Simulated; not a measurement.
# Fe2Cl4, PBEsol +U: a self-consistent calculation at fixed positions

Program: an electronic-structure code (development build), plane waves with its own PAW datasets. The cell is a known structure type with other elements put in, at an estimated volume. It was generated, and needn't be a real material.

## Input

Lengths are in Å, energies in eV and positions fractional. Keys for the starting density, mixing and convergence are left out.

```yaml
crystal:
  lattice:
    - [5.87865775, 0.0, 0.0]
    - [0.0, 5.87865775, 0.0]
    - [0.0, 0.0, 3.86434553]
  atoms:
    - { symbol: Fe, position: [0.0, 0.0, 0.0], spin: -3.0 }
    - { symbol: Fe, position: [0.5, 0.5, 0.5], spin: 3.0 }
    - { symbol: Cl, position: [0.304, 0.304, 0.0] }
    - { symbol: Cl, position: [0.696, 0.696, 0.0] }
    - { symbol: Cl, position: [0.804, 0.196, 0.5] }
    - { symbol: Cl, position: [0.196, 0.804, 0.5] }
kpoints:
  mp_grid: { grid: [3, 3, 5], shift: [0.5, 0.5, 0.5] }
magnetization:
  spin_polarized: true
scf:
  occupations: { method: fermi_dirac }
  lower_state_search: "off"
hamiltonian:
  pseudopotentials: { kind: paw }
  xc: pbesol
  hubbard:
    projectors: all-electron-ortho-atomic
    sites: [{ species: Fe, l: d, u_eff: 4.78 }]
basis:
  ecutwfc: 420
```

## Result

- Free energy: -13142.5626 eV per cell, -2190.4271 eV per atom (its zero depends on the PAW datasets)
- Valence electrons: 60
- Spin: collinear
- Total spin moment of the cell: about 0.0 μB

Electrons near each atom are the smooth valence density's integral over a sphere (radii in Å: Fe 1.40, Cl 1.28). The spheres may overlap, only waves up to 11 Å⁻¹ are summed, and the values aren't ionic charges. The spin moments are the program's own, from other spheres that don't overlap.

| Atom | Electrons | Spin moment, μB |
|---|---|---|
| Fe 1 | 14.92 | -3.62 |
| Fe 2 | 14.92 | 3.62 |
| Cl 3 | 6.23 | 0.01 |
| Cl 4 | 6.23 | 0.01 |
| Cl 5 | 6.23 | -0.01 |
| Cl 6 | 6.23 | -0.01 |

Long-wave Fourier components of the smooth valence density, as the integral over the cell of the density times exp(-iG·r), in electrons:

| h k l | d, Å | Re | Im |
|---|---|---|---|
| 1 1 0 | 4.157 | 27.9 | 0.00 |
| 1 -1 0 | 4.157 | 27.9 | 0.00 |
| 0 1 1 | 3.229 | 18.1 | 0.00 |
| 0 1 -1 | 3.229 | 18.1 | 0.00 |
| 1 0 1 | 3.229 | 18.1 | 0.00 |
| 1 0 -1 | 3.229 | 18.1 | 0.00 |
| 0 2 0 | 2.939 | 11.8 | 0.00 |
| 2 0 0 | 2.939 | 11.8 | 0.00 |
| 1 1 1 | 2.830 | -11.3 | 0.00 |
| 1 1 -1 | 2.830 | -11.3 | 0.00 |
| 1 -1 1 | 2.830 | 11.3 | 0.00 |
| 1 -1 -1 | 2.830 | 11.3 | 0.00 |
| 1 2 0 | 2.629 | 6.84 | 0.00 |
| 1 -2 0 | 2.629 | -6.84 | 0.00 |

This state isn't known to be the ground state.
